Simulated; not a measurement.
# Y2Mn4, r2SCAN: a self-consistent calculation at fixed positions

Program: an electronic-structure code (development build), plane waves with its own PAW datasets. The cell is a crystal's, with a point defect. It was generated, and needn't be a real material.

## Input

Lengths are in Å, energies in eV and positions fractional. Keys for the starting density, mixing and convergence are left out.

```yaml
crystal:
  lattice:
    - [-0.049178, 3.73185, 3.782922]
    - [3.816287, -0.11297, 3.846714]
    - [3.746375, 3.72573, -0.043058]
  atoms:
    - { symbol: "Y", position: [0.656257, 0.621784, 0.618405] }
    - { symbol: Mn, position: [0.141206, 0.649182, 0.590449] }
    - { symbol: Mn, position: [0.596548, 0.603886, 0.143951] }
    - { symbol: Mn, position: [0.698694, 0.088944, 0.576927] }
    - { symbol: "Y", position: [0.020172, 0.988242, 0.023676] }
    - { symbol: Mn, position: [0.310591, 0.212974, 0.26682] }
kpoints:
  mp_grid: { grid: [4, 4, 4], shift: [0.5, 0.5, 0.5] }
magnetization:
  spin_polarized: false
scf:
  occupations: { method: fermi_dirac, width: 0.1394 }
  lower_state_search: "off"
hamiltonian:
  pseudopotentials: { kind: paw }
  xc: r2scan
basis:
  ecutwfc: 500
```

## Result

- Free energy: -23328.0363 eV per cell, -3888.0061 eV per atom (its zero depends on the PAW datasets)
- Energy extrapolated to zero smearing: -23327.6548 eV per cell
- Valence electrons: 82
- k-points at the start of the run: 32
- Spin: not polarised

Electrons near each atom are the smooth valence density's integral over a sphere (radii in Å: Y 1.40, Mn 1.40). The spheres may overlap, only waves up to 11 Å⁻¹ are summed, and the values aren't ionic charges.

| Atom | Electrons |
|---|---|
| Y 1 | 9.34 |
| Mn 2 | 14.56 |
| Mn 3 | 14.50 |
| Mn 4 | 14.53 |
| Y 5 | 8.94 |
| Mn 6 | 14.06 |

Long-wave Fourier components of the smooth valence density, as its integral over the cell times exp(-iG·r), in electrons:

| h k l | d, Å | Re | Im |
|---|---|---|---|
| 0 1 0 | 4.493 | -1.79 | 4.76 |
| 1 0 0 | 4.395 | -7.77 | 3.01 |
| 0 0 1 | 4.384 | -13.4 | -5.78 |
| 1 1 1 | 4.318 | -7.98 | -13.1 |
| 1 1 0 | 3.835 | 3.19 | 6.47 |
| 0 1 1 | 3.804 | -10.1 | 1.49 |
| 1 0 1 | 3.783 | -9.06 | 8.93 |
| 0 1 -1 | 2.732 | 8.33 | -1.15 |
| 1 -1 0 | 2.725 | 9.56 | -1.34 |
| 1 2 1 | 2.707 | 19.1 | -1.85 |
| 1 0 -1 | 2.695 | 6.84 | -10.2 |
| 2 1 1 | 2.656 | 15.9 | -4.62 |
| 1 1 2 | 2.642 | 17.3 | 0.00 |
| 1 2 0 | 2.336 | 6.98 | 21.9 |

This state isn't known to be the ground state.
